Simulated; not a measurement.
# Ru4La2, PBE: a self-consistent calculation at fixed positions

Program: an electronic-structure code (development build), plane waves with its own PAW datasets. The cell is a known structure type with other elements put in, then strained and with its atoms displaced. It was generated, and needn't be a real material.

## Input

Lengths are in Å, energies in eV and positions fractional. Keys for the starting density, mixing and convergence are left out.

```yaml
crystal:
  lattice:
    - [0.032671, 3.843294, 3.741068]
    - [3.771296, 0.074078, 3.699661]
    - [3.837321, 3.867911, 0.008054]
  atoms:
    - { symbol: Ru, position: [0.613497, 0.61954, 0.635139] }
    - { symbol: Ru, position: [0.125685, 0.631325, 0.622403] }
    - { symbol: Ru, position: [0.628866, 0.618166, 0.127723] }
    - { symbol: Ru, position: [0.637752, 0.129231, 0.618064] }
    - { symbol: La, position: [0.009583, 0.995348, 0.988854] }
    - { symbol: La, position: [0.247898, 0.242447, 0.255993] }
kpoints:
  mp_grid: { grid: [4, 4, 4], shift: [0.5, 0.5, 0.0] }
magnetization:
  spin_polarized: false
scf:
  occupations: { method: fermi_dirac, width: 0.0971 }
  lower_state_search: "off"
hamiltonian:
  pseudopotentials: { kind: paw }
  xc: pbe
basis:
  ecutwfc: 420
```

## Result

- Free energy: -36015.3154 eV per cell, -6002.5526 eV per atom (its zero depends on the PAW datasets)
- Energy extrapolated to zero smearing: -36015.1925 eV per cell
- Valence electrons: 86
- k-points at the start of the run: 32
- Spin: not polarised

Electrons near each atom are the smooth valence density's integral over a sphere (radii in Å: Ru 1.40, La 1.40). The spheres may overlap, only waves up to 11 Å⁻¹ are summed, and the values aren't ionic charges.

| Atom | Electrons |
|---|---|
| Ru 1 | 15.32 |
| Ru 2 | 15.33 |
| Ru 3 | 15.31 |
| Ru 4 | 15.34 |
| La 5 | 8.48 |
| La 6 | 8.49 |

Long-wave Fourier components of the smooth valence density, as its integral over the cell times exp(-iG·r), in electrons:

| h k l | d, Å | Re | Im |
|---|---|---|---|
| 1 1 1 | 4.400 | -12.3 | -9.57 |
| 0 0 1 | 4.388 | -11.4 | 11.3 |
| 1 0 0 | 4.352 | -10.6 | 10.8 |
| 0 1 0 | 4.288 | -11.2 | 10.6 |
| 1 0 1 | 3.817 | 0.02 | 0.20 |
| 0 1 1 | 3.787 | -1.14 | 0.51 |
| 1 1 0 | 3.716 | 3.16 | -0.54 |
| 1 1 2 | 2.724 | 6.54 | 0.36 |
| 2 1 1 | 2.681 | 6.30 | -2.10 |
| 1 0 -1 | 2.664 | 6.07 | 0.09 |
| 1 -1 0 | 2.654 | 6.16 | -0.49 |
| 0 1 -1 | 2.645 | 6.12 | 0.58 |
| 1 2 1 | 2.640 | 6.13 | 0.34 |
| 2 1 2 | 2.318 | 13.0 | -11.9 |

This state isn't known to be the ground state.
